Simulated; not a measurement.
# Ir4Pd2, PBEsol: a self-consistent calculation at fixed positions

Program: an electronic-structure code (development build), plane waves with its own PAW datasets. The cell is a known structure type with other elements put in, at an estimated volume. It was generated, and needn't be a real material.

## Input

Lengths are in Å, energies in eV and positions fractional. Keys for the starting density, mixing and convergence are left out.

```yaml
crystal:
  lattice:
    - [5.081774, 0.0, 0.0]
    - [0.0, 5.081774, 0.0]
    - [0.0, 0.0, 3.594014]
  atoms:
    - { symbol: Ir, position: [0.313, 0.313, 0.0] }
    - { symbol: Ir, position: [0.187, 0.813, 0.5] }
    - { symbol: Ir, position: [0.687, 0.687, 0.0] }
    - { symbol: Ir, position: [0.813, 0.187, 0.5] }
    - { symbol: Pd, position: [0.0, 0.0, 0.0] }
    - { symbol: Pd, position: [0.5, 0.5, 0.5] }
kpoints:
  mp_grid: { grid: [4, 4, 5], shift: [0.0, 0.0, 0.0] }
magnetization:
  spin_polarized: false
scf:
  occupations: { method: cold, width: 0.1719 }
  lower_state_search: "off"
hamiltonian:
  pseudopotentials: { kind: paw }
  xc: pbesol
basis:
  ecutwfc: 420
```

## Result

- Free energy: -60991.8092 eV per cell, -10165.3015 eV per atom (its zero depends on the PAW datasets)
- Energy extrapolated to zero smearing: -60991.8057 eV per cell
- Valence electrons: 104
- k-points at the start of the run: 18
- Spin: not polarised

Electrons near each atom are the smooth valence density's integral over a sphere (radii in Å: Ir 1.40, Pd 1.40). The spheres may overlap, only waves up to 11 Å⁻¹ are summed, and the values aren't ionic charges.

| Atom | Electrons |
|---|---|
| Ir 1 | 16.46 |
| Ir 2 | 16.46 |
| Ir 3 | 16.46 |
| Ir 4 | 16.46 |
| Pd 5 | 19.20 |
| Pd 6 | 19.20 |

Long-wave Fourier components of the smooth valence density, as its integral over the cell times exp(-iG·r), in electrons:

| h k l | d, Å | Re | Im |
|---|---|---|---|
| 1 1 0 | 3.593 | 32.9 | 0.00 |
| 1 -1 0 | 3.593 | 32.9 | 0.00 |
| 0 1 1 | 2.934 | 7.67 | 0.00 |
| 0 1 -1 | 2.934 | 7.67 | 0.00 |
| 1 0 1 | 2.934 | 7.67 | 0.00 |
| 1 0 -1 | 2.934 | 7.67 | 0.00 |
| 1 1 1 | 2.541 | -28.0 | 0.00 |
| 1 1 -1 | 2.541 | -28.0 | 0.00 |
| 1 -1 1 | 2.541 | 28.0 | 0.00 |
| 1 -1 -1 | 2.541 | 28.0 | 0.00 |
| 0 2 0 | 2.541 | -3.15 | 0.00 |
| 2 0 0 | 2.541 | -3.15 | 0.00 |
| 1 2 0 | 2.273 | 18.6 | 0.00 |
| 1 -2 0 | 2.273 | -18.6 | 0.00 |

This state isn't known to be the ground state.
